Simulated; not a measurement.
# Ba2Ag2Bi2, r2SCAN: a self-consistent calculation at fixed positions

Program: an electronic-structure code (development build), plane waves with its own PAW datasets. The cell is a slab in vacuum. It was generated, and needn't be a real material.

## Input

Lengths are in Å, energies in eV and positions fractional. Keys for the starting density, mixing and convergence are left out.

```yaml
crystal:
  lattice:
    - [4.969457, 0.0, 0.0]
    - [0.006107, -9.173061, 0.0]
    - [0.0, 0.0, 19.76310882]
  atoms:
    - { symbol: Ba, position: [0.622588, 0.012561, 0.56047492] }
    - { symbol: Ba, position: [0.567356, 0.479522, 0.56990572] }
    - { symbol: Ag, position: [0.077679, 0.196267, 0.5058294] }
    - { symbol: Ag, position: [0.546186, 0.728601, 0.43483952] }
    - { symbol: Bi, position: [0.011605, 0.749355, 0.49746323] }
    - { symbol: Bi, position: [0.581346, 0.250037, 0.43009428] }
kpoints:
  mp_grid: { grid: [4, 2, 1], shift: [0.5, 0.5, 0.0] }
magnetization:
  spin_polarized: false
scf:
  occupations: { method: fermi_dirac }
  lower_state_search: "off"
hamiltonian:
  pseudopotentials: { kind: paw }
  xc: r2scan
efield:
  axis: 3
  dipole_correction: true
basis:
  ecutwfc: 500
```

## Result

- Free energy: -51958.1135 eV per cell, -8659.6856 eV per atom (its zero depends on the PAW datasets)
- Energy extrapolated to zero smearing: -51958.0453 eV per cell
- Valence electrons: 88
- k-points at the start of the run: 4
- Spin: not polarised

Electrons near each atom are the smooth valence density's integral over a sphere (radii in Å: Ba 1.40, Ag 1.40, Bi 1.40). The spheres may overlap, only waves up to 11 Å⁻¹ are summed, and the values aren't ionic charges.

| Atom | Electrons |
|---|---|
| Ba 1 | 7.38 |
| Ba 2 | 7.32 |
| Ag 3 | 18.03 |
| Ag 4 | 18.00 |
| Bi 5 | 12.94 |
| Bi 6 | 12.83 |

Long-wave Fourier components of the smooth valence density, as its integral over the cell times exp(-iG·r), in electrons:

| h k l | d, Å | Re | Im |
|---|---|---|---|
| 0 0 1 | 19.763 | -82.0 | -5.78 |
| 0 0 2 | 9.882 | 65.9 | 10.5 |
| 0 1 0 | 9.173 | 3.60 | -0.90 |
| 0 1 1 | 8.320 | -1.24 | 1.63 |
| 0 1 -1 | 8.320 | -6.64 | 0.12 |
| 0 1 2 | 6.723 | -0.45 | -2.53 |
| 0 1 -2 | 6.723 | 10.0 | 0.60 |
| 0 0 3 | 6.588 | -44.8 | -13.2 |
| 0 1 3 | 5.351 | 1.59 | 3.87 |
| 0 1 -3 | 5.351 | -13.1 | -0.87 |
| 1 0 0 | 4.970 | -9.68 | 8.79 |
| 0 0 4 | 4.941 | 23.9 | 13.1 |
| 1 0 1 | 4.819 | 8.38 | -0.42 |
| 1 0 -1 | 4.819 | 4.64 | -13.9 |

This state isn't known to be the ground state.
